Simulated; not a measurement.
# CePt2, a composed functional: a self-consistent calculation at fixed positions

Program: an electronic-structure code (development build), plane waves with its own PAW datasets. The cell is a crystal's, with a point defect. It was generated, and needn't be a real material.

## Input

Lengths are in Å, energies in eV and positions fractional. Keys for the starting density, mixing and convergence are left out.

```yaml
crystal:
  lattice:
    - [4.120249, -0.005482, -0.041676]
    - [-0.005482, 4.149146, -0.017778]
    - [-0.041676, -0.017778, 4.054957]
  atoms:
    - { symbol: Ce, position: [0.022388, 0.996021, 0.998798] }
    - { symbol: Pt, position: [0.978609, 0.536229, 0.47733] }
    - { symbol: Pt, position: [0.554466, 0.964648, 0.518384] }
kpoints:
  mp_grid: { grid: [5, 4, 5], shift: [0.0, 0.5, 0.0] }
magnetization:
  spin_polarized: false
scf:
  occupations: { method: fermi_dirac }
  lower_state_search: "off"
hamiltonian:
  pseudopotentials: { kind: paw }
  xc: { exchange: { rpbe: 0.34, b88: 0.66 }, correlation: lyp }
basis:
  ecutwfc: 420
```

## Result

- Free energy: -31671.9765 eV per cell, -10557.3255 eV per atom (its zero depends on the PAW datasets)
- Energy extrapolated to zero smearing: -31671.8870 eV per cell
- Valence electrons: 48
- k-points at the start of the run: 50
- Spin: not polarised

Electrons near each atom are the smooth valence density's integral over a sphere (radii in Å: Ce 1.40, Pt 1.40). The spheres may overlap, only waves up to 11 Å⁻¹ are summed, and the values aren't ionic charges.

| Atom | Electrons |
|---|---|
| Ce 1 | 9.53 |
| Pt 2 | 17.10 |
| Pt 3 | 17.11 |

Long-wave Fourier components of the smooth valence density, as its integral over the cell times exp(-iG·r), in electrons:

| h k l | d, Å | Re | Im |
|---|---|---|---|
| 0 1 0 | 4.149 | 6.98 | 6.29 |
| 1 0 0 | 4.120 | 7.52 | 5.44 |
| 0 0 1 | 4.054 | -20.1 | -0.31 |
| 1 -1 0 | 2.927 | -14.5 | 1.18 |
| 1 0 -1 | 2.920 | 4.04 | -2.89 |
| 1 1 0 | 2.919 | -16.6 | 1.85 |
| 0 1 -1 | 2.912 | 4.21 | -7.27 |
| 0 1 1 | 2.887 | 4.29 | -1.83 |
| 1 0 1 | 2.861 | 3.48 | -8.00 |
| 1 1 -1 | 2.393 | 19.4 | -2.39 |
| 1 -1 -1 | 2.383 | 18.5 | -2.29 |
| 1 -1 1 | 2.364 | 16.4 | -1.63 |
| 1 1 1 | 2.346 | 18.8 | -1.83 |
| 0 2 0 | 2.075 | 14.1 | -0.01 |

This state isn't known to be the ground state.
